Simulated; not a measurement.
# Zr2O6Yb2, PBE +U: a self-consistent calculation at fixed positions

Program: an electronic-structure code (development build), plane waves with its own PAW datasets. The cell is a known structure type with other elements put in, at an estimated volume. It was generated, and needn't be a real material.

## Input

Lengths are in Å, energies in eV and positions fractional. Keys for the starting density, mixing and convergence are left out.

```yaml
crystal:
  lattice:
    - [5.5643705, 0.0, 0.0]
    - [-2.78218525, 4.81889538, 0.0]
    - [-2.78218525, 1.60629445, 4.9945069]
  atoms:
    - { symbol: Zr, position: [0.0, 0.0, 0.0], spin: 0.0 }
    - { symbol: Zr, position: [0.5, 0.5, 0.5], spin: 0.0 }
    - { symbol: O, position: [0.1036, 0.306, 0.1581], spin: 0.0 }
    - { symbol: O, position: [0.694, 0.6395, 0.1581], spin: 0.0 }
    - { symbol: O, position: [0.3605, 0.8964, 0.1581], spin: 0.0 }
    - { symbol: O, position: [0.194, 0.3964, 0.6581], spin: 0.0 }
    - { symbol: O, position: [0.8605, 0.806, 0.6581], spin: 0.0 }
    - { symbol: O, position: [0.6036, 0.1395, 0.6581], spin: 0.0 }
    - { symbol: Yb, position: [0.225, 0.775, 0.675], spin: 1.0 }
    - { symbol: Yb, position: [0.725, 0.275, 0.175], spin: 1.0 }
kpoints:
  mp_grid: { grid: [4, 4, 4], shift: [0.0, 0.0, 0.0] }
magnetization:
  spin_polarized: true
scf:
  occupations: { method: methfessel_paxton, width: 0.0448 }
hamiltonian:
  pseudopotentials: { kind: paw }
  xc: pbe
  hubbard:
    projectors: all-electron-ortho-atomic
    sites:
      - { species: Yb, l: f, u_eff: 5.29 }
      - { species: O, l: p, u_eff: 0.0 }
    v: [{ species: [Yb, O], l: [f, p], v: 0.47, r_cut: 2.487 }]
total_charge: 1
basis:
  ecutwfc: 420
```

## Result

- Free energy: -39388.9433 eV per cell, -3938.8943 eV per atom (its zero depends on the PAW datasets)
- Energy extrapolated to zero smearing: -39388.9419 eV per cell
- Valence electrons: 107
- k-points at the start of the run: 13
- Spin: collinear
- Total spin moment of the cell: about 1.0 μB

Electrons near each atom are the smooth valence density's integral over a sphere (radii in Å: Zr 1.40, O 0.95, Yb 1.40). The spheres may overlap, only waves up to 11 Å⁻¹ are summed, and the values aren't ionic charges. The spin moments are the program's own, from other spheres that don't overlap.

| Atom | Electrons | Spin moment, μB |
|---|---|---|
| Zr 1 | 10.21 | 0.00 |
| Zr 2 | 10.21 | 0.00 |
| O 3 | 5.73 | 0.00 |
| O 4 | 5.73 | 0.00 |
| O 5 | 5.73 | 0.00 |
| O 6 | 5.73 | 0.00 |
| O 7 | 5.73 | 0.00 |
| O 8 | 5.73 | 0.00 |
| Yb 9 | 22.36 | 0.50 |
| Yb 10 | 22.36 | 0.50 |

Long-wave Fourier components of the smooth valence density, as its integral over the cell times exp(-iG·r), in electrons:

| h k l | d, Å | Re | Im |
|---|---|---|---|
| 0 1 1 | 4.053 | -18.0 | -7.55 |
| 1 0 -1 | 4.053 | -18.0 | 7.55 |
| 1 -1 0 | 4.053 | -18.0 | -7.55 |
| 0 1 -1 | 2.958 | 33.8 | -18.4 |
| 1 0 1 | 2.958 | 33.8 | 18.4 |
| 1 -1 -2 | 2.958 | 33.8 | -18.4 |
| 1 1 0 | 2.782 | 30.0 | 0.00 |
| 1 -2 -1 | 2.782 | 30.0 | 0.00 |
| 2 -1 -1 | 2.782 | 30.0 | 0.00 |
| 0 0 2 | 2.497 | -17.3 | -45.5 |
| 1 1 1 | 2.430 | -15.5 | -10.1 |
| 1 1 -1 | 2.430 | 15.5 | -10.1 |
| 2 -1 0 | 2.430 | 15.5 | 10.1 |
| 2 -1 -2 | 2.430 | -15.5 | 10.1 |

This state isn't known to be the ground state.
